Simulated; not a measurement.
# Se4Er2, PBE: a self-consistent calculation at fixed positions

Program: an electronic-structure code (development build), plane waves with its own PAW datasets. The cell is a known structure type with other elements put in, at an estimated volume. It was generated, and needn't be a real material.

## Input

Lengths are in Å, energies in eV and positions fractional. Keys for the starting density, mixing and convergence are left out.

```yaml
crystal:
  lattice:
    - [4.1357, 0.0, 0.0]
    - [0.0, 4.1357, 0.0]
    - [0.0, 0.0, 8.450116]
  atoms:
    - { symbol: Se, position: [0.0, 0.0, 0.0] }
    - { symbol: Se, position: [0.5, 0.5, 0.0] }
    - { symbol: Se, position: [0.5, 0.0, 0.63] }
    - { symbol: Se, position: [0.0, 0.5, 0.37] }
    - { symbol: Er, position: [0.5, 0.0, 0.27] }
    - { symbol: Er, position: [0.0, 0.5, 0.73] }
kpoints:
  mp_grid: { grid: [4, 4, 2], shift: [0.5, 0.5, 0.0] }
magnetization:
  spin_polarized: false
scf:
  occupations: { method: fermi_dirac }
  lower_state_search: "off"
hamiltonian:
  pseudopotentials: { kind: paw }
  xc: pbe
basis:
  ecutwfc: 420
```

## Result

- Free energy: -46056.7666 eV per cell, -7676.1278 eV per atom (its zero depends on the PAW datasets)
- Energy extrapolated to zero smearing: -46056.1906 eV per cell
- Valence electrons: 108
- k-points at the start of the run: 6
- Spin: not polarised

Electrons near each atom are the smooth valence density's integral over a sphere (radii in Å: Se 1.40, Er 1.40). The spheres may overlap, only waves up to 11 Å⁻¹ are summed, and the values aren't ionic charges.

| Atom | Electrons |
|---|---|
| Se 1 | 14.87 |
| Se 2 | 14.87 |
| Se 3 | 14.99 |
| Se 4 | 14.99 |
| Er 5 | 19.93 |
| Er 6 | 19.93 |

Long-wave Fourier components of the smooth valence density, as its integral over the cell times exp(-iG·r), in electrons:

| h k l | d, Å | Re | Im |
|---|---|---|---|
| 0 0 1 | 8.450 | 4.25 | 0.00 |
| 0 0 2 | 4.225 | -9.38 | 0.00 |
| 0 1 1 | 3.715 | 0.00 | -14.4 |
| 0 1 -1 | 3.715 | 0.00 | 14.4 |
| 1 0 1 | 3.715 | 0.00 | 14.4 |
| 1 0 -1 | 3.715 | 0.00 | -14.4 |
| 0 1 2 | 2.955 | 0.00 | -14.5 |
| 0 1 -2 | 2.955 | 0.00 | 14.5 |
| 1 0 2 | 2.955 | 0.00 | 14.5 |
| 1 0 -2 | 2.955 | 0.00 | -14.5 |
| 1 1 0 | 2.924 | -28.6 | 0.00 |
| 1 -1 0 | 2.924 | -28.6 | 0.00 |
| 0 0 3 | 2.817 | 46.9 | 0.00 |
| 1 1 1 | 2.764 | 38.1 | 0.00 |

This state isn't known to be the ground state.
